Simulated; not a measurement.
# Zn4Sc4, PBE: a self-consistent calculation at fixed positions

Program: an electronic-structure code (development build), plane waves with its own PAW datasets. The cell is strained, with displaced atoms. It was generated, and needn't be a real material.

## Input

Lengths are in Å, energies in eV and positions fractional. Keys for the starting density, mixing and convergence are left out.

```yaml
crystal:
  lattice:
    - [3.392072, 0.024301, -3.389534]
    - [0.037754, 6.774134, -0.010847]
    - [3.383212, 0.013453, 3.380674]
  atoms:
    - { symbol: Zn, position: [0.991391, 0.271735, 0.481914] }
    - { symbol: Zn, position: [0.009398, 0.7183, 0.503886] }
    - { symbol: Zn, position: [0.506033, 0.270875, 0.02617] }
    - { symbol: Zn, position: [0.544928, 0.755667, 0.023414] }
    - { symbol: Sc, position: [0.996595, 0.015349, 0.003061] }
    - { symbol: Sc, position: [0.999868, 0.471034, 0.023897] }
    - { symbol: Sc, position: [0.479558, 0.993599, 0.492666] }
    - { symbol: Sc, position: [0.44755, 0.491621, 0.500706] }
kpoints:
  mp_grid: { grid: [4, 3, 4], shift: [0.0, 0.5, 0.0] }
magnetization:
  spin_polarized: false
scf:
  occupations: { method: gaussian, width: 0.0325 }
  lower_state_search: "off"
hamiltonian:
  pseudopotentials: { kind: paw }
  xc: pbe
basis:
  ecutwfc: 420
```

## Result

- Free energy: -21821.5654 eV per cell, -2727.6957 eV per atom (its zero depends on the PAW datasets)
- Energy extrapolated to zero smearing: -21821.5624 eV per cell
- Valence electrons: 92
- k-points at the start of the run: 26
- Spin: not polarised

Electrons near each atom are the smooth valence density's integral over a sphere (radii in Å: Zn 1.40, Sc 1.40). The spheres may overlap, only waves up to 11 Å⁻¹ are summed, and the values aren't ionic charges.

| Atom | Electrons |
|---|---|
| Zn 1 | 11.42 |
| Zn 2 | 11.30 |
| Zn 3 | 11.37 |
| Zn 4 | 11.26 |
| Sc 5 | 9.42 |
| Sc 6 | 9.58 |
| Sc 7 | 9.43 |
| Sc 8 | 9.57 |

Long-wave Fourier components of the smooth valence density, as its integral over the cell times exp(-iG·r), in electrons:

| h k l | d, Å | Re | Im |
|---|---|---|---|
| 0 1 0 | 6.774 | -4.67 | -2.82 |
| 1 0 0 | 4.795 | 0.93 | -0.47 |
| 0 0 1 | 4.783 | -0.26 | -5.93 |
| 1 1 0 | 3.933 | -3.87 | -0.09 |
| 0 1 1 | 3.917 | 0.82 | -1.02 |
| 0 1 -1 | 3.897 | 4.14 | -2.77 |
| 1 -1 0 | 3.895 | -1.24 | 3.65 |
| 1 0 1 | 3.388 | -7.79 | 7.28 |
| 0 2 0 | 3.387 | -7.68 | 4.39 |
| 1 0 -1 | 3.385 | -8.71 | 5.16 |
| 1 1 1 | 3.043 | -0.09 | -1.32 |
| 1 1 -1 | 3.032 | 2.37 | -4.00 |
| 1 -1 -1 | 3.024 | 5.77 | -0.41 |
| 1 -1 1 | 3.016 | 8.05 | 1.25 |

This state isn't known to be the ground state.
